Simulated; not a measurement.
# Mg2Br4Si4Os4, PBE: a self-consistent calculation at fixed positions

Program: an electronic-structure code (development build), plane waves with its own PAW datasets. The cell is a stack of two films. It was generated, and needn't be a real material.

## Input

Lengths are in Å, energies in eV and positions fractional. Keys for the starting density, mixing and convergence are left out.

```yaml
crystal:
  lattice:
    - [5.662983, -0.119897, -0.024315]
    - [0.092822, -4.391825, 0.013828]
    - [-0.05392, -0.039609, 12.187244]
  atoms:
    - { symbol: Mg, position: [0.198514, 0.460102, 0.237006] }
    - { symbol: Mg, position: [0.209572, 0.073202, 0.512313] }
    - { symbol: Br, position: [0.964485, 0.52628, 0.035248] }
    - { symbol: Br, position: [0.901969, 0.940482, 0.340701] }
    - { symbol: Br, position: [0.461867, 0.967081, 0.129144] }
    - { symbol: Br, position: [0.416451, 0.457265, 0.413342] }
    - { symbol: Si, position: [0.896343, 0.455759, 0.745322] }
    - { symbol: Si, position: [0.7535, 0.86369, 0.832028] }
    - { symbol: Si, position: [0.395319, 0.698597, 0.642586] }
    - { symbol: Si, position: [0.22309, 0.24602, 0.883776] }
    - { symbol: Os, position: [0.176666, 0.737895, 0.820623] }
    - { symbol: Os, position: [0.430511, 0.202839, 0.696984] }
    - { symbol: Os, position: [0.69621, 0.44048, 0.882157] }
    - { symbol: Os, position: [0.928908, 0.921614, 0.645633] }
kpoints:
  mp_grid: { grid: [3, 4, 2], shift: [0.5, 0.0, 0.5] }
magnetization:
  spin_polarized: false
scf:
  occupations: { method: fermi_dirac }
  lower_state_search: "off"
hamiltonian:
  pseudopotentials: { kind: paw }
  xc: pbe
basis:
  ecutwfc: 420
```

## Result

- Free energy: -63058.7575 eV per cell, -4504.1970 eV per atom (its zero depends on the PAW datasets)
- Energy extrapolated to zero smearing: -63058.6604 eV per cell
- Valence electrons: 128
- k-points at the start of the run: 12
- Spin: not polarised

Electrons near each atom are the smooth valence density's integral over a sphere (radii in Å: Mg 1.40, Br 1.40, Si 1.40, Os 1.40). The spheres may overlap, only waves up to 11 Å⁻¹ are summed, and the values aren't ionic charges.

| Atom | Electrons |
|---|---|
| Mg 1 | 8.71 |
| Mg 2 | 9.37 |
| Br 3 | 6.20 |
| Br 4 | 6.03 |
| Br 5 | 6.02 |
| Br 6 | 6.18 |
| Si 7 | 4.88 |
| Si 8 | 4.65 |
| Si 9 | 3.85 |
| Si 10 | 3.68 |
| Os 11 | 15.29 |
| Os 12 | 14.99 |
| Os 13 | 15.56 |
| Os 14 | 14.92 |

Long-wave Fourier components of the smooth valence density, as its integral over the cell times exp(-iG·r), in electrons:

| h k l | d, Å | Re | Im |
|---|---|---|---|
| 0 0 1 | 12.187 | -1.37 | 39.2 |
| 0 0 2 | 6.093 | -21.6 | 4.13 |
| 1 0 0 | 5.659 | 6.58 | -15.5 |
| 1 0 -1 | 5.150 | 3.20 | 11.1 |
| 1 0 1 | 5.115 | -6.13 | 11.4 |
| 0 1 0 | 4.389 | 0.20 | -0.61 |
| 1 0 -2 | 4.165 | 6.63 | 6.37 |
| 0 1 1 | 4.138 | -24.7 | 11.7 |
| 1 0 2 | 4.128 | -4.51 | 6.53 |
| 0 1 -1 | 4.120 | -19.6 | -1.36 |
| 0 0 3 | 4.062 | -4.02 | 4.03 |
| 0 1 2 | 3.573 | -0.81 | -25.2 |
| 0 1 -2 | 3.550 | 7.33 | 19.0 |
| 1 1 0 | 3.541 | 4.86 | 15.1 |

This state isn't known to be the ground state.
